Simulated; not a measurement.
# OsO2Cr, PBE: a self-consistent calculation at fixed positions

Program: an electronic-structure code (development build), plane waves with its own PAW datasets. The cell is a known structure type with other elements put in, at an estimated volume. It was generated, and needn't be a real material.

## Input

Lengths are in Å, energies in eV and positions fractional. Keys for the starting density, mixing and convergence are left out.

```yaml
crystal:
  lattice:
    - [3.030289, 0.0, 0.0]
    - [-1.515145, 2.624308, 0.0]
    - [0.0, -1.749535, 5.809057]
  atoms:
    - { symbol: Os, position: [0.0, 0.0, 0.0] }
    - { symbol: O, position: [0.10792, 0.21584, 0.32376] }
    - { symbol: O, position: [0.89208, 0.78416, 0.67624] }
    - { symbol: Cr, position: [0.5, 0.0, 0.5] }
kpoints:
  mp_grid: { grid: [7, 7, 3], shift: [0.0, 0.5, 0.0] }
magnetization:
  spin_polarized: false
scf:
  occupations: { method: fermi_dirac }
  lower_state_search: "off"
hamiltonian:
  pseudopotentials: { kind: paw }
  xc: pbe
basis:
  ecutwfc: 420
```

## Result

- Free energy: -15894.6348 eV per cell, -3973.6587 eV per atom (its zero depends on the PAW datasets)
- Energy extrapolated to zero smearing: -15894.5132 eV per cell
- Valence electrons: 42
- k-points at the start of the run: 44
- Spin: not polarised

Electrons near each atom are the smooth valence density's integral over a sphere (radii in Å: Os 1.40, O 0.95, Cr 1.40). The spheres may overlap, only waves up to 11 Å⁻¹ are summed, and the values aren't ionic charges.

| Atom | Electrons |
|---|---|
| Os 1 | 15.06 |
| O 2 | 5.81 |
| O 3 | 5.81 |
| Cr 4 | 13.90 |

Long-wave Fourier components of the smooth valence density, as its integral over the cell times exp(-iG·r), in electrons:

| h k l | d, Å | Re | Im |
|---|---|---|---|
| 0 0 1 | 5.809 | -3.64 | 0.00 |
| 0 0 2 | 2.905 | 12.8 | 0.00 |
| 1 0 0 | 2.595 | 5.31 | 0.00 |
| 1 -1 0 | 2.595 | 5.31 | 0.00 |
| 0 1 -1 | 2.595 | 5.30 | 0.00 |
| 1 0 -1 | 2.513 | 17.1 | 0.00 |
| 1 -1 1 | 2.513 | 17.1 | 0.00 |
| 0 1 0 | 2.513 | 17.1 | 0.00 |
| 1 -1 -1 | 2.248 | 7.36 | 0.00 |
| 0 1 -2 | 2.248 | 7.36 | 0.00 |
| 1 0 1 | 2.248 | 7.36 | 0.00 |
| 1 -1 2 | 2.096 | -7.61 | 0.00 |
| 1 0 -2 | 2.096 | -7.61 | 0.00 |
| 0 1 1 | 2.096 | -7.61 | 0.00 |

This state isn't known to be the ground state.
